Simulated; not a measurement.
# Au2La2Ni4, r2SCAN: a self-consistent calculation at fixed positions

Program: an electronic-structure code (development build), plane waves with its own PAW datasets. The cell is a known structure type with other elements put in, then strained and with its atoms displaced. It was generated, and needn't be a real material.

## Input

Lengths are in Å, energies in eV and positions fractional. Keys for the starting density, mixing and convergence are left out.

```yaml
crystal:
  lattice:
    - [4.157713, -0.073842, -0.027252]
    - [2.165577, -5.128201, 0.073793]
    - [0.048819, 0.133346, -7.7651]
  atoms:
    - { symbol: Au, position: [0.698182, 0.448923, 0.725261] }
    - { symbol: Au, position: [0.281335, 0.567633, 0.248698] }
    - { symbol: La, position: [0.023375, 0.898067, 0.718562] }
    - { symbol: La, position: [0.855419, 0.106259, 0.232678] }
    - { symbol: Ni, position: [0.310539, 0.292256, 0.947041] }
    - { symbol: Ni, position: [0.630663, 0.672566, 0.420412] }
    - { symbol: Ni, position: [0.709007, 0.653509, 0.027561] }
    - { symbol: Ni, position: [0.418024, 0.302065, 0.52607] }
kpoints:
  mp_grid: { grid: [5, 4, 3], shift: [0.0, 0.0, 0.0] }
magnetization:
  spin_polarized: false
scf:
  occupations: { method: fermi_dirac, width: 0.018 }
  lower_state_search: "off"
hamiltonian:
  pseudopotentials: { kind: paw }
  xc: r2scan
basis:
  ecutwfc: 500
```

## Result

- Free energy: -62236.6623 eV per cell, -7779.5828 eV per atom (its zero depends on the PAW datasets)
- Energy extrapolated to zero smearing: -62236.6593 eV per cell
- Valence electrons: 132
- k-points at the start of the run: 31
- Spin: not polarised

Electrons near each atom are the smooth valence density's integral over a sphere (radii in Å: Au 1.40, La 1.40, Ni 1.38). The spheres may overlap, only waves up to 11 Å⁻¹ are summed, and the values aren't ionic charges.

| Atom | Electrons |
|---|---|
| Au 1 | 18.13 |
| Au 2 | 18.20 |
| La 3 | 8.18 |
| La 4 | 8.28 |
| Ni 5 | 17.34 |
| Ni 6 | 17.71 |
| Ni 7 | 17.40 |
| Ni 8 | 17.70 |

Long-wave Fourier components of the smooth valence density, as its integral over the cell times exp(-iG·r), in electrons:

| h k l | d, Å | Re | Im |
|---|---|---|---|
| 0 0 1 | 7.761 | -2.24 | -3.14 |
| 0 1 0 | 5.087 | -44.2 | -1.99 |
| 0 1 -1 | 4.324 | -19.0 | -2.02 |
| 0 1 1 | 4.188 | 19.5 | 2.98 |
| 1 1 0 | 3.895 | -2.41 | 2.48 |
| 0 0 2 | 3.881 | 10.4 | 4.11 |
| 1 0 0 | 3.801 | -31.1 | 7.37 |
| 1 1 -1 | 3.482 | -21.3 | -2.61 |
| 1 1 1 | 3.481 | -8.73 | -3.99 |
| 1 0 1 | 3.448 | 5.02 | -0.95 |
| 1 0 -1 | 3.379 | 19.7 | -4.37 |
| 0 1 -2 | 3.138 | 0.74 | -4.87 |
| 0 1 2 | 3.035 | -5.48 | -8.55 |
| 1 0 2 | 2.751 | -17.3 | -6.26 |

This state isn't known to be the ground state.
